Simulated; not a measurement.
# FeSn, PBE: a self-consistent calculation at fixed positions

Program: an electronic-structure code (development build), plane waves with its own PAW datasets. The cell is a known structure type with other elements put in, then strained and with its atoms displaced. It was generated, and needn't be a real material.

## Input

Lengths are in Å, energies in eV and positions fractional. Keys for the starting density, mixing and convergence are left out.

```yaml
crystal:
  lattice:
    - [3.274197, 0.021575, -0.037516]
    - [0.021575, 3.300008, -0.009334]
    - [-0.037516, -0.009334, 3.383886]
  atoms:
    - { symbol: Fe, position: [0.456135, 0.500599, 0.58545] }
    - { symbol: Sn, position: [0.036213, 0.041138, 0.010528] }
kpoints:
  mp_grid: { grid: [6, 6, 5], shift: [0.5, 0.5, 0.0] }
magnetization:
  spin_polarized: false
scf:
  occupations: { method: fermi_dirac }
  lower_state_search: "off"
hamiltonian:
  pseudopotentials: { kind: paw }
  xc: pbe
basis:
  ecutwfc: 420
```

## Result

- Free energy: -10503.5966 eV per cell, -5251.7983 eV per atom (its zero depends on the PAW datasets)
- Energy extrapolated to zero smearing: -10503.5629 eV per cell
- Valence electrons: 30
- k-points at the start of the run: 90
- Spin: not polarised

Electrons near each atom are the smooth valence density's integral over a sphere (radii in Å: Fe 1.40, Sn 1.40). The spheres may overlap, only waves up to 11 Å⁻¹ are summed, and the values aren't ionic charges.

| Atom | Electrons |
|---|---|
| Fe 1 | 15.49 |
| Sn 2 | 12.29 |

Long-wave Fourier components of the smooth valence density, as the integral over the cell of the density times exp(-iG·r), in electrons:

| h k l | d, Å | Re | Im |
|---|---|---|---|
| 0 0 1 | 3.383 | -1.55 | 5.70 |
| 0 1 0 | 3.300 | -3.58 | -2.23 |
| 1 0 0 | 3.273 | -3.04 | -5.29 |
| 1 0 -1 | 2.379 | 13.0 | 6.08 |
| 0 1 -1 | 2.369 | 14.7 | 3.74 |
| 0 1 1 | 2.356 | 14.3 | -7.03 |
| 1 1 0 | 2.339 | 14.9 | -0.34 |
| 1 0 1 | 2.326 | 15.3 | -4.30 |
| 1 -1 0 | 2.309 | 15.4 | 2.83 |
| 1 1 -1 | 1.942 | -1.04 | -7.96 |
| 1 -1 -1 | 1.918 | -0.62 | -5.40 |
| 1 1 1 | 1.906 | -3.59 | -0.46 |
| 1 -1 1 | 1.896 | -2.88 | 1.86 |
| 0 0 2 | 1.692 | 7.37 | -6.69 |

This state isn't known to be the ground state. Spin polarisation was switched off, and a magnetic state may lie much lower.
